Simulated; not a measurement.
# CoSb2S2, PBEsol +U: a self-consistent calculation at fixed positions

Program: an electronic-structure code (development build), plane waves with its own PAW datasets. The cell is a crystal's, with a point defect. It was generated, and needn't be a real material.

## Input

Lengths are in Å, energies in eV and positions fractional. Keys for the starting density, mixing and convergence are left out.

```yaml
crystal:
  lattice:
    - [4.921656, 0.053269, -0.040096]
    - [0.063971, 5.843348, -0.105335]
    - [-0.029688, -0.064944, 3.583825]
  atoms:
    - { symbol: Co, position: [0.301905, 0.998033, 0.027732] }
    - { symbol: Sb, position: [0.068385, 0.398747, 0.004288] }
    - { symbol: Sb, position: [0.964026, 0.900231, 0.532426] }
    - { symbol: S, position: [0.428617, 0.629945, 0.978817] }
    - { symbol: S, position: [0.543269, 0.140479, 0.503917] }
kpoints:
  mp_grid: { grid: [4, 3, 5], shift: [0.5, 0.5, 0.0] }
magnetization:
  spin_polarized: false
scf:
  occupations: { method: fermi_dirac }
  lower_state_search: "off"
hamiltonian:
  pseudopotentials: { kind: paw }
  xc: pbesol
  hubbard:
    projectors: all-electron-ortho-atomic
    sites: [{ species: Co, l: d, u_eff: 3.46 }]
basis:
  ecutwfc: 420
```

## Result

- Free energy: -19676.7274 eV per cell, -3935.3455 eV per atom (its zero depends on the PAW datasets)
- Energy extrapolated to zero smearing: -19676.6635 eV per cell
- Valence electrons: 59
- k-points at the start of the run: 30
- Spin: not polarised

Electrons near each atom are the smooth valence density's integral over a sphere (radii in Å: Co 1.39, Sb 1.40, S 1.32). The spheres may overlap, only waves up to 11 Å⁻¹ are summed, and the values aren't ionic charges.

| Atom | Electrons |
|---|---|
| Co 1 | 17.19 |
| Sb 2 | 13.14 |
| Sb 3 | 13.12 |
| S 4 | 5.39 |
| S 5 | 5.34 |

Eigenvalues of the Hubbard occupation matrices (for one spin):

- Co 1 3d: 0.59 0.64 0.90 0.94 0.95

Long-wave Fourier components of the smooth valence density, as its integral over the cell times exp(-iG·r), in electrons:

| h k l | d, Å | Re | Im |
|---|---|---|---|
| 0 1 0 | 5.840 | 15.4 | -0.08 |
| 1 0 0 | 4.920 | 9.35 | -17.3 |
| 1 1 0 | 3.803 | -5.67 | -5.71 |
| 1 -1 0 | 3.724 | -1.86 | -6.87 |
| 0 0 1 | 3.582 | 13.7 | -0.11 |
| 0 1 -1 | 3.103 | -3.95 | -5.64 |
| 0 1 1 | 3.006 | -6.35 | -7.11 |
| 0 2 0 | 2.920 | 17.1 | 11.8 |
| 1 0 -1 | 2.918 | -1.63 | -20.7 |
| 1 0 1 | 2.874 | -6.41 | -16.9 |
| 1 1 -1 | 2.655 | -10.6 | -23.2 |
| 1 -1 1 | 2.596 | -13.7 | 4.11 |
| 1 -1 -1 | 2.567 | -11.0 | -0.46 |
| 1 1 1 | 2.562 | -16.5 | -18.3 |

This state isn't known to be the ground state.
